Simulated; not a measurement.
# Sn2Na2, PBE: a self-consistent calculation at fixed positions

Program: an electronic-structure code (development build), plane waves with its own PAW datasets. The cell is a known structure type with other elements put in, at an estimated volume. It was generated, and needn't be a real material.

## Input

Lengths are in Å, energies in eV and positions fractional. Keys for the starting density, mixing and convergence are left out.

```yaml
crystal:
  lattice:
    - [0.0, 3.625437, 3.625437]
    - [3.625437, 0.0, 3.625437]
    - [3.625437, 3.625437, 0.0]
  atoms:
    - { symbol: Sn, position: [0.5, 0.5, 0.5] }
    - { symbol: Sn, position: [0.75, 0.75, 0.75] }
    - { symbol: Na, position: [0.0, 0.0, 0.0] }
    - { symbol: Na, position: [0.25, 0.25, 0.25] }
kpoints:
  mp_grid: { grid: [4, 4, 4], shift: [0.0, 0.0, 0.0] }
magnetization:
  spin_polarized: false
scf:
  occupations: { method: fermi_dirac }
  lower_state_search: "off"
hamiltonian:
  pseudopotentials: { kind: paw }
  xc: pbe
basis:
  ecutwfc: 420
```

## Result

- Free energy: -15021.8741 eV per cell, -3755.4685 eV per atom (its zero depends on the PAW datasets)
- Energy extrapolated to zero smearing: -15021.8658 eV per cell
- Valence electrons: 46
- k-points at the start of the run: 8
- Spin: not polarised

Electrons near each atom are the smooth valence density's integral over a sphere (radii in Å: Sn 1.40, Na 1.40). The spheres may overlap, only waves up to 11 Å⁻¹ are summed, and the values aren't ionic charges.

| Atom | Electrons |
|---|---|
| Sn 1 | 12.23 |
| Sn 2 | 12.23 |
| Na 3 | 8.36 |
| Na 4 | 8.36 |

Long-wave Fourier components of the smooth valence density, as the integral over the cell of the density times exp(-iG·r), in electrons:

| h k l | d, Å | Re | Im |
|---|---|---|---|
| 0 0 1 | 4.186 | -2.87 | 2.87 |
| 0 1 0 | 4.186 | -2.87 | 2.87 |
| 1 0 0 | 4.186 | -2.87 | 2.87 |
| 1 1 1 | 4.186 | -2.87 | -2.87 |
| 0 1 -1 | 2.564 | 26.3 | 0.00 |
| 1 0 -1 | 2.564 | 26.3 | 0.00 |
| 1 2 1 | 2.564 | 26.3 | 0.00 |
| 1 -1 0 | 2.564 | 26.3 | 0.00 |
| 2 1 1 | 2.564 | 26.3 | 0.00 |
| 1 1 2 | 2.564 | 26.3 | 0.00 |
| 0 2 1 | 2.186 | -0.15 | -0.15 |
| 1 1 -1 | 2.186 | -0.15 | 0.15 |
| 1 2 0 | 2.186 | -0.15 | -0.15 |
| 1 -1 1 | 2.186 | -0.15 | 0.15 |

This state isn't known to be the ground state.
